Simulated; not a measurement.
# Eu2Cl4, PBE: a self-consistent calculation at fixed positions

Program: an electronic-structure code (development build), plane waves with its own PAW datasets. The cell is a known structure type with other elements put in, at an estimated volume. It was generated, and needn't be a real material.

## Input

Lengths are in Å, energies in eV and positions fractional. Keys for the starting density, mixing and convergence are left out.

```yaml
crystal:
  lattice:
    - [3.47306605, 3.47306605, 0.0]
    - [-3.47306605, 3.47306605, 0.0]
    - [0.0, 0.0, 6.9461321]
  atoms:
    - { symbol: Eu, position: [0.0, 0.0, 0.0], spin: -1.0 }
    - { symbol: Eu, position: [0.5, 0.5, 0.5], spin: -1.0 }
    - { symbol: Cl, position: [0.5, 0.0, 0.25] }
    - { symbol: Cl, position: [0.0, 0.5, 0.75] }
    - { symbol: Cl, position: [0.5, 0.0, 0.75] }
    - { symbol: Cl, position: [0.0, 0.5, 0.25] }
kpoints:
  mp_grid: { grid: [4, 4, 3], shift: [0.0, 0.0, 0.0] }
magnetization:
  spin_polarized: true
scf:
  occupations: { method: gaussian, width: 0.0125 }
  lower_state_search: "off"
hamiltonian:
  pseudopotentials: { kind: paw }
  xc: pbe
basis:
  ecutwfc: 420
```

## Result

- Free energy: -21865.2679 eV per cell, -3644.2113 eV per atom (its zero depends on the PAW datasets)
- Valence electrons: 62
- Spin: collinear
- Total spin moment of the cell: about -14.0 μB

Electrons near each atom are the smooth valence density's integral over a sphere (radii in Å: Eu 1.40, Cl 1.28). The spheres may overlap, only waves up to 11 Å⁻¹ are summed, and the values aren't ionic charges. The spin moments are the program's own, from other spheres that don't overlap.

| Atom | Electrons | Spin moment, μB |
|---|---|---|
| Eu 1 | 14.77 | -6.88 |
| Eu 2 | 14.77 | -6.88 |
| Cl 3 | 6.26 | 0.01 |
| Cl 4 | 6.26 | 0.01 |
| Cl 5 | 6.26 | 0.01 |
| Cl 6 | 6.26 | 0.01 |

Long-wave Fourier components of the smooth valence density, as the integral over the cell of the density times exp(-iG·r), in electrons:

| h k l | d, Å | Re | Im |
|---|---|---|---|
| 0 1 1 | 4.010 | 24.0 | 0.00 |
| 0 1 -1 | 4.010 | 24.0 | 0.00 |
| 1 0 1 | 4.010 | 24.0 | 0.00 |
| 1 0 -1 | 4.010 | 24.0 | 0.00 |
| 0 0 2 | 3.473 | 4.87 | 0.00 |
| 1 1 0 | 3.473 | 4.87 | 0.00 |
| 1 -1 0 | 3.473 | 4.87 | 0.00 |
| 0 2 0 | 2.456 | 26.1 | 0.00 |
| 1 1 2 | 2.456 | 26.1 | 0.00 |
| 1 1 -2 | 2.456 | 26.1 | 0.00 |
| 1 -1 2 | 2.456 | 26.1 | 0.00 |
| 1 -1 -2 | 2.456 | 26.1 | 0.00 |
| 2 0 0 | 2.456 | 26.1 | 0.00 |
| 0 1 3 | 2.094 | 13.1 | 0.00 |

This state isn't known to be the ground state.
